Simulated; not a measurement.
# Rb4Se4Ir2, PBEsol with spin-orbit coupling: a self-consistent calculation at fixed positions

Program: an electronic-structure code (development build), plane waves with its own PAW datasets. The cell is a known structure type with other elements put in, at an estimated volume. It was generated, and needn't be a real material.

## Input

Lengths are in Å, energies in eV and positions fractional. Keys for the starting density, mixing and convergence are left out.

```yaml
crystal:
  lattice:
    - [0.0, 0.0, 6.660787]
    - [7.449058, 0.0, 0.0]
    - [3.724529, 6.946003, -3.330394]
  atoms:
    - { symbol: Rb, position: [0.14753, 0.19177, 0.29506] }
    - { symbol: Rb, position: [0.85247, 0.80823, 0.70494] }
    - { symbol: Rb, position: [0.35247, 0.48683, 0.70494] }
    - { symbol: Rb, position: [0.64753, 0.51317, 0.29506] }
    - { symbol: Se, position: [0.89752, 0.29268, 0.79504] }
    - { symbol: Se, position: [0.10248, 0.70732, 0.20496] }
    - { symbol: Se, position: [0.60248, 0.08772, 0.20496] }
    - { symbol: Se, position: [0.39752, 0.91228, 0.79504] }
    - { symbol: Ir, position: [0.25, 0.0, 0.0] }
    - { symbol: Ir, position: [0.75, 0.0, 0.0] }
kpoints:
  mp_grid: { grid: [3, 3, 3], shift: [0.0, 0.0, 0.5] }
magnetization:
  noncollinear: true
  spin_orbit: true
scf:
  occupations: { method: fermi_dirac }
hamiltonian:
  pseudopotentials: { kind: paw_fr }
  xc: pbesol
total_charge: -2
basis:
  ecutwfc: 420
```

## Result

- Free energy: -58217.8498 eV per cell, -5821.7850 eV per atom (its zero depends on the PAW datasets)
- Energy extrapolated to zero smearing: -58217.7062 eV per cell
- Valence electrons: 136
- k-points at the start of the run: 27 (the crystal's symmetry wasn't imposed)
- Spin: spinor wavefunctions, with every site's spin moment under 0.01 μB

Electrons near each atom are the smooth valence density's integral over a sphere (radii in Å: Rb 1.40, Se 1.40, Ir 1.40). The spheres may overlap, only waves up to 11 Å⁻¹ are summed, and the values aren't ionic charges.

| Atom | Electrons |
|---|---|
| Rb 1 | 7.49 |
| Rb 2 | 7.49 |
| Rb 3 | 7.49 |
| Rb 4 | 7.49 |
| Se 5 | 15.05 |
| Se 6 | 15.05 |
| Se 7 | 15.05 |
| Se 8 | 15.05 |
| Ir 9 | 15.82 |
| Ir 10 | 15.82 |

Long-wave Fourier components of the smooth valence density, as its integral over the cell times exp(-iG·r), in electrons:

| h k l | d, Å | Re | Im |
|---|---|---|---|
| 0 0 1 | 6.946 | 39.0 | 0.00 |
| 0 1 0 | 6.565 | 38.2 | 0.00 |
| 0 1 1 | 6.565 | 38.2 | 0.00 |
| 1 1 -1 | 4.039 | -27.6 | 0.00 |
| 1 -1 -2 | 4.039 | 27.6 | 0.00 |
| 1 1 1 | 4.039 | 27.6 | 0.00 |
| 1 -1 0 | 4.039 | -27.6 | 0.00 |
| 0 1 2 | 3.933 | 28.7 | 0.00 |
| 0 1 -1 | 3.933 | 28.7 | 0.00 |
| 0 2 1 | 3.724 | -21.6 | 0.00 |
| 0 0 2 | 3.473 | -34.3 | 0.00 |
| 2 0 -1 | 3.330 | 43.5 | 0.00 |
| 0 2 0 | 3.282 | 14.3 | 0.00 |
| 0 2 2 | 3.282 | 14.3 | 0.00 |

This state isn't known to be the ground state.
